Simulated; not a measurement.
# Ba2CoO6W, r2SCAN +U: a self-consistent calculation at fixed positions

Program: an electronic-structure code (development build), plane waves with its own PAW datasets. The cell matches entry 1534374 of the Crystallography Open Database, at 1.010 times its volume per atom.

## Input

Lengths are in Å, energies in eV and positions fractional. Keys for the starting density, mixing and convergence are left out.

```yaml
crystal:
  lattice:
    - [0.0, 4.064725, 4.064725]
    - [4.064725, 0.0, 4.064725]
    - [4.064725, 4.064725, 0.0]
  atoms:
    - { symbol: Ba, position: [0.25, 0.25, 0.25], spin: 0.0 }
    - { symbol: Ba, position: [0.75, 0.75, 0.75], spin: 0.0 }
    - { symbol: Co, position: [0.0, 0.0, 0.0], spin: 3.0 }
    - { symbol: O, position: [0.738, 0.262, 0.262], spin: 0.0 }
    - { symbol: O, position: [0.262, 0.738, 0.262], spin: 0.0 }
    - { symbol: O, position: [0.262, 0.738, 0.738], spin: 0.0 }
    - { symbol: O, position: [0.738, 0.262, 0.738], spin: 0.0 }
    - { symbol: O, position: [0.262, 0.262, 0.738], spin: 0.0 }
    - { symbol: O, position: [0.738, 0.738, 0.262], spin: 0.0 }
    - { symbol: W, position: [0.5, 0.5, 0.5], spin: 1.0 }
kpoints:
  mp_grid: { grid: [4, 4, 4], shift: [0.0, 0.0, 0.0] }
magnetization:
  spin_polarized: true
scf:
  occupations: { method: methfessel_paxton, width: 0.2265 }
hamiltonian:
  pseudopotentials: { kind: paw }
  xc: r2scan
  hubbard:
    projectors: all-electron-ortho-atomic
    sites:
      - { species: Co, l: d, u_eff: 2.47 }
      - { species: W, l: d, u_eff: 2.96 }
    double_counting: amf
basis:
  ecutwfc: 500
```

## Result

- Free energy: -30881.0035 eV per cell, -3088.1003 eV per atom (its zero depends on the PAW datasets)
- Energy extrapolated to zero smearing: -30881.0035 eV per cell
- Valence electrons: 87
- k-points at the start of the run: 36 (the crystal's symmetry wasn't imposed)
- Spin: collinear
- Total spin moment of the cell: about 3.0 μB

Electrons near each atom are the smooth valence density's integral over a sphere (radii in Å: Ba 1.40, Co 1.39, O 0.95, W 1.40). The spheres may overlap, only waves up to 11 Å⁻¹ are summed, and the values aren't ionic charges. The spin moments are the program's own, from other spheres that don't overlap.

| Atom | Electrons | Spin moment, μB |
|---|---|---|
| Ba 1 | 7.41 | 0.00 |
| Ba 2 | 7.41 | 0.00 |
| Co 3 | 16.25 | 2.63 |
| O 4 | 5.77 | 0.04 |
| O 5 | 5.77 | 0.04 |
| O 6 | 5.77 | 0.04 |
| O 7 | 5.77 | 0.04 |
| O 8 | 5.77 | 0.04 |
| O 9 | 5.77 | 0.04 |
| W 10 | 13.39 | 0.02 |

Long-wave Fourier components of the smooth valence density, as its integral over the cell times exp(-iG·r), in electrons:

| h k l | d, Å | Re | Im |
|---|---|---|---|
| 0 0 1 | 4.694 | 1.98 | 0.00 |
| 0 1 0 | 4.694 | 1.98 | 0.00 |
| 1 0 0 | 4.694 | 1.98 | 0.00 |
| 1 1 1 | 4.694 | 2.00 | 0.00 |
| 0 1 1 | 4.065 | 23.2 | 0.00 |
| 1 0 1 | 4.065 | 23.2 | 0.00 |
| 1 1 0 | 4.065 | 23.2 | 0.00 |
| 0 1 -1 | 2.874 | 16.5 | 0.00 |
| 1 0 -1 | 2.874 | 16.5 | 0.00 |
| 1 1 2 | 2.874 | 16.6 | 0.00 |
| 1 2 1 | 2.874 | 16.6 | 0.00 |
| 1 -1 0 | 2.874 | 16.5 | 0.00 |
| 2 1 1 | 2.874 | 16.6 | 0.00 |
| 0 1 2 | 2.451 | 6.20 | 0.00 |

This state isn't known to be the ground state.
